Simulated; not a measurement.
# Sb2Zr2S2, PBE: a self-consistent calculation at fixed positions

Program: an electronic-structure code (development build), plane waves with its own PAW datasets. The cell is a known structure type with other elements put in, at an estimated volume. It was generated, and needn't be a real material.

## Input

Lengths are in Å, energies in eV and positions fractional. Keys for the starting density, mixing and convergence are left out.

```yaml
crystal:
  lattice:
    - [3.871216, 0.0, 0.0]
    - [0.0, 3.871216, 0.0]
    - [0.0, 0.0, 8.578872]
  atoms:
    - { symbol: Sb, position: [0.0, 0.0, 0.0] }
    - { symbol: Sb, position: [0.5, 0.5, 0.0] }
    - { symbol: Zr, position: [0.0, 0.5, 0.277] }
    - { symbol: Zr, position: [0.5, 0.0, 0.723] }
    - { symbol: S, position: [0.0, 0.5, 0.622] }
    - { symbol: S, position: [0.5, 0.0, 0.378] }
kpoints:
  mp_grid: { grid: [5, 5, 2], shift: [0.0, 0.0, 0.0] }
magnetization:
  spin_polarized: false
scf:
  occupations: { method: fermi_dirac }
  lower_state_search: "off"
hamiltonian:
  pseudopotentials: { kind: paw }
  xc: pbe
basis:
  ecutwfc: 420
```

## Result

- Free energy: -23144.7221 eV per cell, -3857.4537 eV per atom (its zero depends on the PAW datasets)
- Energy extrapolated to zero smearing: -23144.6673 eV per cell
- Valence electrons: 66
- k-points at the start of the run: 12
- Spin: not polarised

Electrons near each atom are the smooth valence density's integral over a sphere (radii in Å: Sb 1.40, Zr 1.40, S 1.32). The spheres may overlap, only waves up to 11 Å⁻¹ are summed, and the values aren't ionic charges.

| Atom | Electrons |
|---|---|
| Sb 1 | 13.48 |
| Sb 2 | 13.48 |
| Zr 3 | 9.85 |
| Zr 4 | 9.85 |
| S 5 | 5.28 |
| S 6 | 5.28 |

Long-wave Fourier components of the smooth valence density, as its integral over the cell times exp(-iG·r), in electrons:

| h k l | d, Å | Re | Im |
|---|---|---|---|
| 0 0 1 | 8.579 | 16.2 | 0.00 |
| 0 0 2 | 4.289 | 7.47 | 0.00 |
| 0 1 1 | 3.529 | 0.00 | 9.04 |
| 0 1 -1 | 3.529 | 0.00 | -9.04 |
| 1 0 1 | 3.529 | 0.00 | -9.04 |
| 1 0 -1 | 3.529 | 0.00 | 9.04 |
| 0 1 2 | 2.874 | 0.00 | 1.31 |
| 0 1 -2 | 2.874 | 0.00 | -1.31 |
| 1 0 2 | 2.874 | 0.00 | -1.31 |
| 1 0 -2 | 2.874 | 0.00 | 1.31 |
| 0 0 3 | 2.860 | 25.4 | 0.00 |
| 1 1 0 | 2.737 | 1.60 | 0.00 |
| 1 -1 0 | 2.737 | 1.60 | 0.00 |
| 1 1 1 | 2.608 | 20.2 | 0.00 |

This state isn't known to be the ground state.
